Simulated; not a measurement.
# MnCl2, r2SCAN with spin-orbit coupling: a self-consistent calculation at fixed positions

Program: an electronic-structure code (development build), plane waves with its own PAW datasets. The cell is a known structure type with other elements put in, at an estimated volume. It was generated, and needn't be a real material.

## Input

Lengths are in Å, energies in eV and positions fractional. Keys for the starting density, mixing and convergence are left out.

```yaml
crystal:
  lattice:
    - [1.808576, 3.132542, 0.0]
    - [-1.808576, 3.132542, 0.0]
    - [-1.808576, 1.044177, 5.929926]
  atoms:
    - { symbol: Mn, position: [0.0, 0.0, 0.0], spin: 4.5, spin_axis: [-0.28767, 0.16609, 0.94322] }
    - { symbol: Cl, position: [0.25, 0.5, 0.75] }
    - { symbol: Cl, position: [0.75, 0.5, 0.25] }
kpoints:
  mp_grid: { grid: [6, 6, 3], shift: [0.0, 0.5, 0.0] }
magnetization:
  noncollinear: true
  spin_orbit: true
scf:
  occupations: { method: gaussian, width: 0.0108 }
hamiltonian:
  pseudopotentials: { kind: paw_fr }
  xc: r2scan
basis:
  ecutwfc: 500
```

## Result

- Free energy: -6073.9917 eV per cell, -2024.6639 eV per atom (its zero depends on the PAW datasets)
- Energy extrapolated to zero smearing: -6073.9917 eV per cell
- Valence electrons: 29
- k-points at the start of the run: 54
- Spin: spinor wavefunctions
- Total spin moment of the cell: about (-1.4, 0.8, 4.7) μB

Electrons near each atom are the smooth valence density's integral over a sphere (radii in Å: Mn 1.40, Cl 1.28). The spheres may overlap, only waves up to 11 Å⁻¹ are summed, and the values aren't ionic charges. The spin moments are the program's own, under a smooth weight round each atom that overlaps its neighbours', so an atom can show some of a neighbour's spin and they needn't add up to the total.

| Atom | Electrons | Spin moment (x, y, z), μB |
|---|---|---|
| Mn 1 | 13.82 | -1.23, 0.71, 4.02 |
| Cl 2 | 6.26 | -0.04, 0.02, 0.13 |
| Cl 3 | 6.26 | -0.04, 0.02, 0.13 |

Long-wave Fourier components of the smooth valence density, as its integral over the cell times exp(-iG·r), in electrons:

| h k l | d, Å | Re | Im |
|---|---|---|---|
| 0 0 1 | 5.930 | 13.2 | 0.00 |
| 0 1 1 | 3.085 | 10.4 | 0.00 |
| 1 0 0 | 3.085 | 10.4 | 0.00 |
| 1 1 0 | 3.085 | 10.4 | 0.00 |
| 0 0 2 | 2.965 | 3.35 | 0.00 |
| 0 1 0 | 2.955 | 3.33 | 0.00 |
| 1 0 -1 | 2.955 | 3.33 | 0.00 |
| 1 1 1 | 2.955 | 3.33 | 0.00 |
| 0 1 2 | 2.561 | 14.7 | 0.00 |
| 1 0 1 | 2.561 | 14.7 | 0.00 |
| 1 1 -1 | 2.561 | 14.7 | 0.00 |
| 0 1 -1 | 2.351 | 8.65 | 0.00 |
| 1 0 -2 | 2.351 | 8.65 | 0.00 |
| 1 1 2 | 2.351 | 8.65 | 0.00 |

This state isn't known to be the ground state.
